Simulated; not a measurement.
# Ga2Ca2N2, r2SCAN: a self-consistent calculation at fixed positions

Program: an electronic-structure code (development build), plane waves with its own PAW datasets. The cell is strained, with displaced atoms. It was generated, and needn't be a real material. It carries a charge of -2 e.

## Input

Lengths are in Å, energies in eV and positions fractional. Keys for the starting density, mixing and convergence are left out.

```yaml
crystal:
  lattice:
    - [3.551595, 0.054135, 0.017647]
    - [0.054135, 3.533706, -0.032735]
    - [0.03736, -0.069302, 7.518968]
  atoms:
    - { symbol: Ga, position: [0.991261, 0.395585, 0.081147] }
    - { symbol: Ga, position: [0.512202, 0.000294, 0.910574] }
    - { symbol: Ca, position: [0.956234, 0.542051, 0.654999] }
    - { symbol: Ca, position: [0.558782, 0.024182, 0.351259] }
    - { symbol: "N", position: [0.053885, 0.465752, 0.327869] }
    - { symbol: "N", position: [0.492211, 0.003408, 0.654389] }
kpoints:
  mp_grid: { grid: [5, 5, 3], shift: [0.5, 0.5, 0.0] }
magnetization:
  spin_polarized: false
scf:
  occupations: { method: fermi_dirac }
  lower_state_search: "off"
hamiltonian:
  pseudopotentials: { kind: paw }
  xc: r2scan
total_charge: -2
basis:
  ecutwfc: 500
```

## Result

- Free energy: -11976.8981 eV per cell, -1996.1497 eV per atom (its zero depends on the PAW datasets)
- Energy extrapolated to zero smearing: -11976.8622 eV per cell
- Valence electrons: 58
- k-points at the start of the run: 38
- Spin: not polarised

Electrons near each atom are the smooth valence density's integral over a sphere (radii in Å: Ga 1.40, Ca 1.40, N 1.02). The spheres may overlap, only waves up to 11 Å⁻¹ are summed, and the values aren't ionic charges.

| Atom | Electrons |
|---|---|
| Ga 1 | 12.63 |
| Ga 2 | 12.57 |
| Ca 3 | 8.85 |
| Ca 4 | 8.91 |
| N 5 | 4.96 |
| N 6 | 4.97 |

Long-wave Fourier components of the smooth valence density, as the integral over the cell of the density times exp(-iG·r), in electrons:

| h k l | d, Å | Re | Im |
|---|---|---|---|
| 0 0 1 | 7.518 | 5.69 | 0.47 |
| 0 0 2 | 3.759 | 1.82 | 0.31 |
| 1 0 0 | 3.550 | -0.03 | 3.87 |
| 0 1 0 | 3.532 | 2.29 | -6.27 |
| 1 0 1 | 3.223 | 0.13 | -6.90 |
| 0 1 -1 | 3.220 | 6.30 | -10.3 |
| 1 0 -1 | 3.197 | 1.46 | 6.02 |
| 0 1 1 | 3.174 | -4.67 | 0.40 |
| 0 1 -2 | 2.598 | 3.01 | -19.3 |
| 1 0 2 | 2.594 | -0.05 | -17.9 |
| 1 0 -2 | 2.568 | -0.26 | 18.0 |
| 0 1 2 | 2.550 | -0.90 | 14.0 |
| 1 1 0 | 2.543 | -29.5 | -2.09 |
| 0 0 3 | 2.506 | 14.8 | 0.49 |

This state isn't known to be the ground state.
